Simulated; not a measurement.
# SBeO4, r2SCAN: a self-consistent calculation at fixed positions

Program: an electronic-structure code (development build), plane waves with its own PAW datasets. The cell is strained, with displaced atoms. It was generated, and needn't be a real material.

## Input

Lengths are in Å, energies in eV and positions fractional. Keys for the starting density, mixing and convergence are left out.

```yaml
crystal:
  lattice:
    - [0.118103, 4.580426, 0.026915]
    - [4.453563, 0.118103, 0.000548]
    - [2.285412, 2.328583, -3.459277]
  atoms:
    - { symbol: S, position: [0.015788, 0.98258, 0.976059] }
    - { symbol: Be, position: [0.764683, 0.231807, 0.487789] }
    - { symbol: O, position: [0.330856, 0.945634, 0.796064] }
    - { symbol: O, position: [0.995677, 0.07987, 0.2543] }
    - { symbol: O, position: [0.910245, 0.257401, 0.735413] }
    - { symbol: O, position: [0.753606, 0.638457, 0.246586] }
kpoints:
  mp_grid: { grid: [5, 5, 5], shift: [0.5, 0.0, 0.0] }
magnetization:
  spin_polarized: false
scf:
  occupations: { method: fermi_dirac, width: 0.0782 }
  lower_state_search: "off"
hamiltonian:
  pseudopotentials: { kind: paw }
  xc: r2scan
basis:
  ecutwfc: 500
```

## Result

- Free energy: -3273.7478 eV per cell, -545.6246 eV per atom (its zero depends on the PAW datasets)
- Energy extrapolated to zero smearing: -3273.7478 eV per cell
- Valence electrons: 32
- k-points at the start of the run: 63
- Spin: not polarised

Electrons near each atom are the smooth valence density's integral over a sphere (radii in Å: S 1.32, Be 1.31, O 0.95). The spheres may overlap, only waves up to 11 Å⁻¹ are summed, and the values aren't ionic charges.

| Atom | Electrons |
|---|---|
| S 1 | 10.87 |
| Be 2 | 4.28 |
| O 3 | 6.25 |
| O 4 | 6.02 |
| O 5 | 6.04 |
| O 6 | 6.07 |

Long-wave Fourier components of the smooth valence density, as the integral over the cell of the density times exp(-iG·r), in electrons:

| h k l | d, Å | Re | Im |
|---|---|---|---|
| 1 0 0 | 3.842 | 10.2 | 3.92 |
| 1 0 1 | 3.800 | 8.53 | -5.25 |
| 0 1 1 | 3.747 | 8.72 | 5.61 |
| 0 1 0 | 3.746 | 8.71 | -2.26 |
| 0 0 1 | 3.473 | 3.03 | 0.02 |
| 1 1 1 | 3.276 | 4.72 | 0.45 |
| 1 -1 0 | 3.110 | 3.18 | -0.35 |
| 1 1 0 | 2.393 | 3.24 | -11.2 |
| 1 1 2 | 2.373 | 1.15 | 10.6 |
| 1 -1 -1 | 2.326 | 1.92 | 9.02 |
| 1 -1 1 | 2.307 | -0.42 | -11.8 |
| 2 0 1 | 2.288 | -5.25 | 0.15 |
| 0 2 1 | 2.224 | -6.57 | -1.02 |
| 1 0 -1 | 2.076 | -4.37 | 0.87 |

This state isn't known to be the ground state.
